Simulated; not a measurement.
# CB2TbNi2, PBE: a self-consistent calculation at fixed positions

Program: an electronic-structure code (development build), plane waves with its own PAW datasets. The cell is strained, with displaced atoms. It was generated, and needn't be a real material.

## Input

Lengths are in Å, energies in eV and positions fractional. Keys for the starting density, mixing and convergence are left out.

```yaml
crystal:
  lattice:
    - [0.057142, 3.732882, 0.170473]
    - [3.612496, 0.057142, 0.076142]
    - [1.722691, 1.643971, -5.041083]
  atoms:
    - { symbol: C, position: [0.998557, 0.018852, 0.99815], spin: 0.0 }
    - { symbol: B, position: [0.147366, 0.140307, 0.706321], spin: 0.0 }
    - { symbol: B, position: [0.877599, 0.867507, 0.291068], spin: 0.0 }
    - { symbol: Tb, position: [0.524085, 0.521722, 0.985038], spin: 6.0 }
    - { symbol: Ni, position: [0.741788, 0.259654, 0.500346], spin: 2.0 }
    - { symbol: Ni, position: [0.24348, 0.739085, 0.500315], spin: 2.0 }
kpoints:
  mp_grid: { grid: [5, 5, 4], shift: [0.0, 0.0, 0.0] }
magnetization:
  spin_polarized: true
scf:
  occupations: { method: gaussian, width: 0.011 }
hamiltonian:
  pseudopotentials: { kind: paw }
  xc: pbe
total_charge: 2
basis:
  ecutwfc: 420
```

## Result

- Free energy: -22216.6098 eV per cell, -3702.7683 eV per atom (its zero depends on the PAW datasets)
- Energy extrapolated to zero smearing: -22216.6095 eV per cell
- Valence electrons: 63
- k-points at the start of the run: 51
- Spin: collinear
- Total spin moment of the cell: about 6.4 μB

Electrons near each atom are the smooth valence density's integral over a sphere (radii in Å: C 1.06, B 1.15, Tb 1.40, Ni 1.38). The spheres may overlap, only waves up to 11 Å⁻¹ are summed, and the values aren't ionic charges. The spin moments are the program's own, from other spheres that don't overlap.

| Atom | Electrons | Spin moment, μB |
|---|---|---|
| C 1 | 4.01 | 0.02 |
| B 2 | 3.08 | -0.01 |
| B 3 | 3.09 | -0.01 |
| Tb 4 | 16.39 | 6.05 |
| Ni 5 | 17.69 | 0.15 |
| Ni 6 | 17.74 | 0.15 |

Long-wave Fourier components of the smooth valence density, as its integral over the cell times exp(-iG·r), in electrons:

| h k l | d, Å | Re | Im |
|---|---|---|---|
| 0 0 1 | 5.144 | -14.8 | 1.55 |
| 1 0 0 | 3.607 | -7.87 | 1.80 |
| 0 1 0 | 3.450 | -9.53 | 1.34 |
| 1 0 1 | 3.398 | -7.90 | 0.66 |
| 0 1 1 | 3.363 | -6.16 | 0.22 |
| 1 0 -1 | 2.647 | -9.70 | 2.68 |
| 1 1 1 | 2.627 | -11.0 | -3.60 |
| 0 0 2 | 2.572 | 35.1 | 1.78 |
| 1 -1 0 | 2.554 | -10.9 | -1.07 |
| 0 1 -1 | 2.538 | -7.86 | 2.07 |
| 0 1 2 | 2.437 | -10.9 | -0.64 |
| 1 1 0 | 2.436 | 34.7 | -1.64 |
| 1 0 2 | 2.412 | -9.32 | -0.17 |
| 1 -1 -1 | 2.321 | 33.4 | 0.29 |

This state isn't known to be the ground state. An open f shell has many self-consistent states, and a run often ends in a higher one.
